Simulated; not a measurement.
# Br4Be2, PBE: a self-consistent calculation at fixed positions

Program: an electronic-structure code (development build), plane waves with its own PAW datasets. The cell is strained, with displaced atoms. It was generated, and needn't be a real material.

## Input

Lengths are in Å, energies in eV and positions fractional. Keys for the starting density, mixing and convergence are left out.

```yaml
crystal:
  lattice:
    - [-0.107761, -0.158817, 5.75737]
    - [5.684951, 0.081693, -0.108267]
    - [2.972672, 5.09183, -3.081879]
  atoms:
    - { symbol: Br, position: [0.1239, 0.090714, 0.235338] }
    - { symbol: Br, position: [0.885881, 0.89512, 0.776778] }
    - { symbol: Br, position: [0.373542, 0.336602, 0.778197] }
    - { symbol: Br, position: [0.587722, 0.657616, 0.226526] }
    - { symbol: Be, position: [0.265777, 0.999285, 0.005567] }
    - { symbol: Be, position: [0.741972, 0.023876, 0.978611] }
kpoints:
  mp_grid: { grid: [4, 4, 4], shift: [0.5, 0.0, 0.0] }
magnetization:
  spin_polarized: false
scf:
  occupations: { method: methfessel_paxton, width: 0.1163 }
  lower_state_search: "off"
hamiltonian:
  pseudopotentials: { kind: paw }
  xc: pbe
basis:
  ecutwfc: 420
```

## Result

- Free energy: -11324.1003 eV per cell, -1887.3500 eV per atom (its zero depends on the PAW datasets)
- Energy extrapolated to zero smearing: -11324.1003 eV per cell
- Valence electrons: 32
- k-points at the start of the run: 32
- Spin: not polarised

Electrons near each atom are the smooth valence density's integral over a sphere (radii in Å: Br 1.40, Be 1.31). The spheres may overlap, only waves up to 11 Å⁻¹ are summed, and the values aren't ionic charges.

| Atom | Electrons |
|---|---|
| Br 1 | 6.15 |
| Br 2 | 6.15 |
| Br 3 | 6.19 |
| Br 4 | 6.16 |
| Be 5 | 2.31 |
| Be 6 | 1.97 |

Long-wave Fourier components of the smooth valence density, as its integral over the cell times exp(-iG·r), in electrons:

| h k l | d, Å | Re | Im |
|---|---|---|---|
| 1 0 -1 | 5.101 | 0.39 | -1.03 |
| 0 1 1 | 4.991 | 5.19 | -0.03 |
| 0 0 1 | 4.964 | 5.31 | -0.02 |
| 0 1 0 | 4.872 | 5.08 | 0.14 |
| 1 0 0 | 4.856 | -0.58 | -1.18 |
| 1 -1 -1 | 4.116 | 0.62 | -0.30 |
| 1 1 0 | 3.968 | 0.84 | -0.16 |
| 1 -1 -2 | 3.268 | -12.6 | -0.94 |
| 1 1 -1 | 3.130 | 12.1 | 1.18 |
| 1 -1 0 | 3.078 | 11.3 | 0.12 |
| 1 1 1 | 3.071 | -11.6 | -0.66 |
| 1 0 -2 | 2.941 | 0.10 | 0.29 |
| 0 1 2 | 2.895 | -0.12 | 0.12 |
| 2 0 -1 | 2.874 | 9.65 | 1.36 |

This state isn't known to be the ground state.
